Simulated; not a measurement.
# FeTl2, HSE06: a self-consistent calculation at fixed positions

Program: an electronic-structure code (development build), plane waves with its own PAW datasets. The cell is a known structure type with other elements put in, then strained and with its atoms displaced. It was generated, and needn't be a real material.

## Input

Lengths are in Å, energies in eV and positions fractional. Keys for the starting density, mixing and convergence are left out.

```yaml
crystal:
  lattice:
    - [1.852078, 3.112727, 0.002919]
    - [-1.7631, 3.061356, 0.033888]
    - [-0.051744, 0.035505, 6.043292]
  atoms:
    - { symbol: Fe, position: [0.027568, 0.009688, 0.009393], spin: 4.0 }
    - { symbol: Tl, position: [0.405686, 0.251219, 0.246516] }
    - { symbol: Tl, position: [0.702814, 0.653616, 0.752792] }
kpoints:
  mp_grid: { grid: [3, 4, 2], shift: [0, 0, 0] }
magnetization:
  spin_polarized: true
scf:
  occupations: { method: fermi_dirac }
hamiltonian:
  pseudopotentials: { kind: paw }
  xc: hse06
basis:
  ecutwfc: 420
```

## Result

The hybrid ran on the mesh above. Its free energy and density were then corrected to a 6×6×3 mesh, by adding the change that a PBE run showed between the two meshes.

- Free energy: -27371.7988 eV per cell, -9123.9329 eV per atom (its zero depends on the PAW datasets)
- Valence electrons: 42
- k-points at the start of the run: 14
- Spin: collinear
- Total spin moment of the cell: about 2.9 μB

Electrons near each atom are the smooth valence density's integral over a sphere (radii in Å: Fe 1.40, Tl 1.40). The spheres may overlap, only waves up to 11 Å⁻¹ are summed, and the values aren't ionic charges. The spin moments are the program's own, from other spheres that don't overlap.

| Atom | Electrons | Spin moment, μB |
|---|---|---|
| Fe 1 | 15.77 | 2.80 |
| Tl 2 | 11.49 | -0.01 |
| Tl 3 | 11.43 | -0.01 |

Long-wave Fourier components of the smooth valence density, as its integral over the cell times exp(-iG·r), in electrons:

| h k l | d, Å | Re | Im |
|---|---|---|---|
| 0 0 1 | 6.042 | 14.9 | -0.86 |
| 1 0 0 | 3.158 | 3.44 | 0.88 |
| 1 1 0 | 3.086 | 2.98 | -2.37 |
| 0 1 0 | 3.080 | 7.51 | -1.99 |
| 0 0 2 | 3.021 | -2.54 | -1.42 |
| 1 0 -1 | 2.809 | 20.4 | -4.65 |
| 1 0 1 | 2.789 | 0.85 | 0.93 |
| 0 1 1 | 2.768 | -0.69 | -4.90 |
| 1 1 1 | 2.762 | 20.4 | -3.54 |
| 1 1 -1 | 2.735 | 0.46 | -1.43 |
| 0 1 -1 | 2.721 | 21.9 | 3.38 |
| 1 0 -2 | 2.193 | 14.5 | -2.43 |
| 0 1 2 | 2.180 | 11.2 | -0.94 |
| 1 0 2 | 2.174 | 13.4 | -4.25 |

This state isn't known to be the ground state.
